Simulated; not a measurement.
# P2S7MnCs, PBE: a self-consistent calculation at fixed positions

Program: an electronic-structure code (development build), plane waves with its own PAW datasets. The cell is a known structure type with other elements put in, then strained and with its atoms displaced. It was generated, and needn't be a real material.

## Input

Lengths are in Å, energies in eV and positions fractional. Keys for the starting density, mixing and convergence are left out.

```yaml
crystal:
  lattice:
    - [4.284655, 4.668701, -0.027899]
    - [4.166572, -4.561989, 0.038668]
    - [0.93123, 0.058447, -6.62148]
  atoms:
    - { symbol: P, position: [0.951751, 0.663053, 0.589987] }
    - { symbol: P, position: [0.345916, 0.054833, 0.431856] }
    - { symbol: S, position: [0.684023, 0.632608, 0.771002] }
    - { symbol: S, position: [0.384243, 0.31987, 0.228084] }
    - { symbol: S, position: [0.839238, 0.533234, 0.341273] }
    - { symbol: S, position: [0.460849, 0.125666, 0.664036] }
    - { symbol: S, position: [0.175226, 0.558341, 0.738868] }
    - { symbol: S, position: [0.435713, 0.806559, 0.28179] }
    - { symbol: S, position: [0.012728, 0.986572, 0.48817] }
    - { symbol: Mn, position: [0.51692, 0.506899, 0.509063] }
    - { symbol: Cs, position: [0.90613, 0.107517, 0.999554] }
kpoints:
  mp_grid: { grid: [3, 3, 3], shift: [0.5, 0.0, 0.0] }
magnetization:
  spin_polarized: false
scf:
  occupations: { method: fermi_dirac }
  lower_state_search: "off"
hamiltonian:
  pseudopotentials: { kind: paw }
  xc: pbe
basis:
  ecutwfc: 420
```

## Result

- Free energy: -17399.2808 eV per cell, -1581.7528 eV per atom (its zero depends on the PAW datasets)
- Energy extrapolated to zero smearing: -17399.1448 eV per cell
- Valence electrons: 76
- k-points at the start of the run: 14
- Spin: not polarised

Electrons near each atom are the smooth valence density's integral over a sphere (radii in Å: P 1.39, S 1.32, Mn 1.40, Cs 1.40). The spheres may overlap, only waves up to 11 Å⁻¹ are summed, and the values aren't ionic charges.

| Atom | Electrons |
|---|---|
| P 1 | 5.91 |
| P 2 | 6.04 |
| S 3 | 5.58 |
| S 4 | 5.45 |
| S 5 | 5.49 |
| S 6 | 5.66 |
| S 7 | 5.54 |
| S 8 | 5.51 |
| S 9 | 5.63 |
| Mn 10 | 14.69 |
| Cs 11 | 6.70 |

Long-wave Fourier components of the smooth valence density, as its integral over the cell times exp(-iG·r), in electrons:

| h k l | d, Å | Re | Im |
|---|---|---|---|
| 0 0 1 | 6.622 | -24.1 | 1.05 |
| 1 0 0 | 6.272 | -11.7 | 0.64 |
| 0 1 0 | 6.129 | -11.5 | 1.90 |
| 1 0 1 | 4.834 | 10.7 | 6.21 |
| 0 1 1 | 4.718 | 8.37 | -9.13 |
| 1 -1 0 | 4.614 | 14.9 | -6.99 |
| 1 0 -1 | 4.317 | 14.6 | -0.34 |
| 0 1 -1 | 4.306 | 14.0 | -1.81 |
| 1 1 0 | 4.184 | 7.28 | -2.65 |
| 1 -1 1 | 3.811 | -9.66 | 11.8 |
| 1 1 1 | 3.780 | -10.2 | 0.98 |
| 1 -1 -1 | 3.760 | -9.61 | 12.2 |
| 1 1 -1 | 3.336 | -0.82 | 3.13 |
| 0 0 2 | 3.311 | 5.16 | -0.30 |

This state isn't known to be the ground state.
